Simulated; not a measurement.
# PrPd3B, PBE: a self-consistent calculation at fixed positions

Program: an electronic-structure code (development build), plane waves with its own PAW datasets. The cell is a slab in vacuum. It was generated, and needn't be a real material.

## Input

Lengths are in Å, energies in eV and positions fractional. Keys for the starting density, mixing and convergence are left out.

```yaml
crystal:
  lattice:
    - [4.135177, 0.0, 0.0]
    - [-0.022638, -4.162797, 0.0]
    - [0.0, 0.0, 19.43631006]
  atoms:
    - { symbol: Pr, position: [0.997508, 0.989593, 0.44205889], spin: 2.0 }
    - { symbol: Pd, position: [0.932133, 0.51896, 0.55844868], spin: 1.0 }
    - { symbol: Pd, position: [0.483121, 0.507514, 0.43732581], spin: 1.0 }
    - { symbol: Pd, position: [0.520604, 0.027658, 0.54953825], spin: 1.0 }
    - { symbol: B, position: [0.491259, 0.512046, 0.56267419] }
kpoints:
  mp_grid: { grid: [4, 4, 1], shift: [0.0, 0.5, 0.0] }
magnetization:
  spin_polarized: true
scf:
  occupations: { method: fermi_dirac }
hamiltonian:
  pseudopotentials: { kind: paw }
  xc: pbe
efield:
  axis: 3
  dipole_correction: true
  amplitude: 0.087
basis:
  ecutwfc: 420
```

## Result

- Free energy: -28008.7394 eV per cell, -5601.7479 eV per atom (its zero depends on the PAW datasets)
- Energy extrapolated to zero smearing: -28008.6301 eV per cell
- Valence electrons: 70
- k-points at the start of the run: 8
- Spin: collinear
- Total spin moment of the cell: about 2.1 μB

Electrons near each atom are the smooth valence density's integral over a sphere (radii in Å: Pr 1.40, Pd 1.40, B 1.15). The spheres may overlap, only waves up to 11 Å⁻¹ are summed, and the values aren't ionic charges. The spin moments are the program's own, from other spheres that don't overlap.

| Atom | Electrons | Spin moment, μB |
|---|---|---|
| Pr 1 | 10.49 | 2.07 |
| Pd 2 | 17.56 | -0.01 |
| Pd 3 | 17.32 | -0.04 |
| Pd 4 | 17.50 | -0.02 |
| B 5 | 3.21 | 0.00 |

Long-wave Fourier components of the smooth valence density, as its integral over the cell times exp(-iG·r), in electrons:

| h k l | d, Å | Re | Im |
|---|---|---|---|
| 0 0 1 | 19.436 | -64.5 | 1.64 |
| 0 0 2 | 9.718 | 49.6 | -3.48 |
| 0 0 3 | 6.479 | -29.0 | 5.47 |
| 0 0 4 | 4.859 | 7.42 | -7.28 |
| 0 1 0 | 4.163 | -8.28 | 0.58 |
| 1 0 0 | 4.135 | -9.29 | 6.21 |
| 0 1 1 | 4.071 | 7.77 | 0.75 |
| 0 1 -1 | 4.071 | 6.70 | -1.70 |
| 1 0 1 | 4.045 | 5.54 | -3.52 |
| 1 0 -1 | 4.045 | 11.8 | -8.07 |
| 0 0 5 | 3.887 | 11.2 | 8.54 |
| 0 1 2 | 3.826 | -5.38 | -2.16 |
| 0 1 -2 | 3.826 | -3.40 | 2.56 |
| 1 0 2 | 3.805 | -1.29 | 0.68 |

This state isn't known to be the ground state. An open f shell has many self-consistent states, and a run often ends in a higher one.
